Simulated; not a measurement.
# Dy2Ag4, r2SCAN +U: a self-consistent calculation at fixed positions

Program: an electronic-structure code (development build), plane waves with its own PAW datasets. The cell matches entry 1509788 of the Crystallography Open Database, at 1.025 times its volume per atom.

## Input

Lengths are in Å, energies in eV and positions fractional. Keys for the starting density, mixing and convergence are left out.

```yaml
crystal:
  lattice:
    - [0.0, 0.0, 9.26305468]
    - [3.71308559, 0.0, 0.0]
    - [0.0, 3.71308559, 0.0]
  atoms:
    - { symbol: Dy, position: [0.0, 0.0, 0.0], spin: 5.0 }
    - { symbol: Dy, position: [0.5, 0.5, 0.5], spin: 5.0 }
    - { symbol: Ag, position: [0.327, 0.0, 0.0] }
    - { symbol: Ag, position: [0.827, 0.5, 0.5] }
    - { symbol: Ag, position: [0.173, 0.5, 0.5] }
    - { symbol: Ag, position: [0.673, 0.0, 0.0] }
kpoints:
  mp_grid: { grid: [2, 5, 5], shift: [0.0, 0.0, 0.0] }
magnetization:
  spin_polarized: true
scf:
  occupations: { method: fermi_dirac }
hamiltonian:
  pseudopotentials: { kind: paw }
  xc: r2scan
  hubbard: { projectors: atomic, sites: [{ species: Dy, l: f, u_eff: 3.77 }] }
basis:
  ecutwfc: 500
```

## Result

- Free energy: -51653.3814 eV per cell, -8608.8969 eV per atom (its zero depends on the PAW datasets)
- Energy extrapolated to zero smearing: -51653.3427 eV per cell
- Valence electrons: 116
- k-points at the start of the run: 26 (the crystal's symmetry wasn't imposed)
- Spin: collinear
- Total spin moment of the cell: about 10.4 μB

Electrons near each atom are the smooth valence density's integral over a sphere (radii in Å: Dy 1.40, Ag 1.40). The spheres may overlap, only waves up to 11 Å⁻¹ are summed, and the values aren't ionic charges. The spin moments are the program's own, from other spheres that don't overlap.

| Atom | Electrons | Spin moment, μB |
|---|---|---|
| Dy 1 | 17.69 | 5.08 |
| Dy 2 | 17.69 | 5.09 |
| Ag 3 | 18.14 | 0.00 |
| Ag 4 | 18.14 | -0.01 |
| Ag 5 | 18.14 | -0.01 |
| Ag 6 | 18.14 | 0.00 |

Long-wave Fourier components of the smooth valence density, as its integral over the cell times exp(-iG·r), in electrons:

| h k l | d, Å | Re | Im |
|---|---|---|---|
| 2 0 0 | 4.631 | -4.27 | 0.00 |
| 1 0 1 | 3.446 | 1.43 | 0.00 |
| 1 0 -1 | 3.446 | 1.43 | 0.00 |
| 1 1 0 | 3.446 | 1.43 | 0.00 |
| 1 -1 0 | 3.446 | 1.42 | 0.00 |
| 0 1 1 | 2.626 | 67.7 | 0.00 |
| 0 1 -1 | 2.626 | 67.7 | 0.00 |
| 3 0 1 | 2.374 | 61.1 | 0.00 |
| 3 0 -1 | 2.374 | 61.1 | 0.00 |
| 3 1 0 | 2.374 | 61.1 | 0.00 |
| 3 -1 0 | 2.374 | 61.1 | 0.00 |
| 4 0 0 | 2.316 | 5.74 | 0.00 |
| 2 1 1 | 2.284 | -2.30 | 0.00 |
| 2 1 -1 | 2.284 | -2.33 | 0.00 |

This state isn't known to be the ground state. An open f shell has many self-consistent states, and a run often ends in a higher one.
